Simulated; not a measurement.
# K2Sb2O6, PBE: a self-consistent calculation at fixed positions

Program: an electronic-structure code (development build), plane waves with its own PAW datasets. The cell is a known structure type with other elements put in, at an estimated volume. It was generated, and needn't be a real material.

## Input

Lengths are in Å, energies in eV and positions fractional. Keys for the starting density, mixing and convergence are left out.

```yaml
crystal:
  lattice:
    - [2.80703, 4.861919, 0.0]
    - [-2.80703, 4.861919, 0.0]
    - [0.0, -3.241276, 5.624302]
  atoms:
    - { symbol: K, position: [0.6391, 0.6391, 0.9173] }
    - { symbol: K, position: [0.3609, 0.3609, 0.0827] }
    - { symbol: Sb, position: [0.83904, 0.83904, 0.51712] }
    - { symbol: Sb, position: [0.16096, 0.16096, 0.48288] }
    - { symbol: O, position: [0.8099, 0.0413, 0.2914] }
    - { symbol: O, position: [0.4402, 0.8099, 0.2914] }
    - { symbol: O, position: [0.0413, 0.4402, 0.2914] }
    - { symbol: O, position: [0.1901, 0.9587, 0.7086] }
    - { symbol: O, position: [0.5598, 0.1901, 0.7086] }
    - { symbol: O, position: [0.9587, 0.5598, 0.7086] }
kpoints:
  mp_grid: { grid: [4, 4, 3], shift: [0.5, 0.5, 0.0] }
magnetization:
  spin_polarized: false
scf:
  occupations: { method: fermi_dirac }
  lower_state_search: "off"
hamiltonian:
  pseudopotentials: { kind: paw }
  xc: pbe
basis:
  ecutwfc: 420
```

## Result

- Free energy: -19449.2656 eV per cell, -1944.9266 eV per atom (its zero depends on the PAW datasets)
- Energy extrapolated to zero smearing: -19449.2656 eV per cell
- Valence electrons: 84
- k-points at the start of the run: 24
- Spin: not polarised

Electrons near each atom are the smooth valence density's integral over a sphere (radii in Å: K 1.40, Sb 1.40, O 0.95). The spheres may overlap, only waves up to 11 Å⁻¹ are summed, and the values aren't ionic charges.

| Atom | Electrons |
|---|---|
| K 1 | 7.97 |
| K 2 | 7.97 |
| Sb 3 | 13.32 |
| Sb 4 | 13.32 |
| O 5 | 5.64 |
| O 6 | 5.64 |
| O 7 | 5.64 |
| O 8 | 5.64 |
| O 9 | 5.64 |
| O 10 | 5.64 |

Long-wave Fourier components of the smooth valence density, as its integral over the cell times exp(-iG·r), in electrons:

| h k l | d, Å | Re | Im |
|---|---|---|---|
| 0 0 1 | 5.624 | -20.2 | 0.00 |
| 1 0 0 | 4.672 | 7.64 | 0.00 |
| 0 1 0 | 4.672 | 7.64 | 0.00 |
| 1 1 -1 | 4.672 | 7.64 | 0.00 |
| 1 0 -1 | 4.213 | -15.9 | 0.00 |
| 0 1 -1 | 4.213 | -15.9 | 0.00 |
| 1 1 0 | 4.213 | -15.9 | 0.00 |
| 1 0 1 | 3.186 | -19.5 | 0.00 |
| 1 1 -2 | 3.186 | -19.5 | 0.00 |
| 0 1 1 | 3.186 | -19.5 | 0.00 |
| 0 0 2 | 2.812 | -1.26 | 0.00 |
| 1 -1 0 | 2.807 | 14.2 | 0.00 |
| 1 2 -1 | 2.807 | 14.2 | 0.00 |
| 2 1 -1 | 2.807 | 14.2 | 0.00 |

This state isn't known to be the ground state.
